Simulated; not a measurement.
# Sr2V2O6, r2SCAN +U: a self-consistent calculation at fixed positions

Program: an electronic-structure code (development build), plane waves with its own PAW datasets. The cell matches entry 1512119 of the Crystallography Open Database, at 1.046 times its volume per atom.

## Input

Lengths are in Å, energies in eV and positions fractional. Keys for the starting density, mixing and convergence are left out.

```yaml
crystal:
  lattice:
    - [3.89846617, 0.0, 3.89846617]
    - [0.0, 3.89846617, 0.0]
    - [3.89846617, 0.0, -3.89846617]
  atoms:
    - { symbol: Sr, position: [0.0, 0.5, 0.5] }
    - { symbol: Sr, position: [0.5, 0.5, 0.0] }
    - { symbol: V, position: [0.0, 0.0, 0.0], spin: 2.0 }
    - { symbol: V, position: [0.5, 0.0, 0.5], spin: 2.0 }
    - { symbol: O, position: [0.25, 0.0, 0.25] }
    - { symbol: O, position: [0.75, 0.0, 0.75] }
    - { symbol: O, position: [0.0, 0.5, 0.0] }
    - { symbol: O, position: [0.5, 0.5, 0.5] }
    - { symbol: O, position: [0.25, 0.0, 0.75] }
    - { symbol: O, position: [0.75, 0.0, 0.25] }
kpoints:
  mp_grid: { grid: [3, 5, 3], shift: [0.5, 0.0, 0.5] }
magnetization:
  spin_polarized: true
scf:
  occupations: { method: fermi_dirac }
hamiltonian:
  pseudopotentials: { kind: paw }
  xc: r2scan
  hubbard:
    projectors: all-electron-ortho-atomic
    sites: [{ species: V, l: d, u_eff: 5.04 }]
basis:
  ecutwfc: 500
```

## Result

- Free energy: -16361.9319 eV per cell, -1636.1932 eV per atom (its zero depends on the PAW datasets)
- Energy extrapolated to zero smearing: -16361.9318 eV per cell
- Valence electrons: 82
- k-points at the start of the run: 23 (the crystal's symmetry wasn't imposed)
- Spin: collinear
- Total spin moment of the cell: about 2.0 μB

Electrons near each atom are the smooth valence density's integral over a sphere (radii in Å: Sr 1.40, V 1.40, O 0.95). The spheres may overlap, only waves up to 11 Å⁻¹ are summed, and the values aren't ionic charges. The spin moments are the program's own, from other spheres that don't overlap.

| Atom | Electrons | Spin moment, μB |
|---|---|---|
| Sr 1 | 8.04 | 0.00 |
| Sr 2 | 8.04 | 0.00 |
| V 3 | 13.04 | 0.89 |
| V 4 | 13.04 | 0.89 |
| O 5 | 5.77 | -0.04 |
| O 6 | 5.77 | -0.04 |
| O 7 | 5.78 | -0.03 |
| O 8 | 5.78 | -0.03 |
| O 9 | 5.77 | -0.04 |
| O 10 | 5.77 | -0.04 |

Long-wave Fourier components of the smooth valence density, as its integral over the cell times exp(-iG·r), in electrons:

| h k l | d, Å | Re | Im |
|---|---|---|---|
| 0 1 0 | 3.898 | 17.1 | 0.00 |
| 1 0 1 | 3.898 | 17.1 | 0.00 |
| 1 0 -1 | 3.898 | 17.1 | 0.00 |
| 0 1 1 | 3.183 | 0.06 | 0.00 |
| 0 1 -1 | 3.183 | -0.06 | 0.00 |
| 0 0 2 | 2.757 | 14.8 | 0.00 |
| 1 1 1 | 2.757 | 14.9 | 0.00 |
| 1 1 -1 | 2.757 | 14.9 | 0.00 |
| 1 -1 1 | 2.757 | 14.8 | 0.00 |
| 1 -1 -1 | 2.757 | 14.8 | 0.00 |
| 2 0 0 | 2.757 | 14.9 | 0.00 |
| 1 0 2 | 2.466 | 0.07 | 0.00 |
| 1 0 -2 | 2.466 | -0.07 | 0.00 |
| 2 0 1 | 2.466 | 0.07 | 0.00 |

This state isn't known to be the ground state.
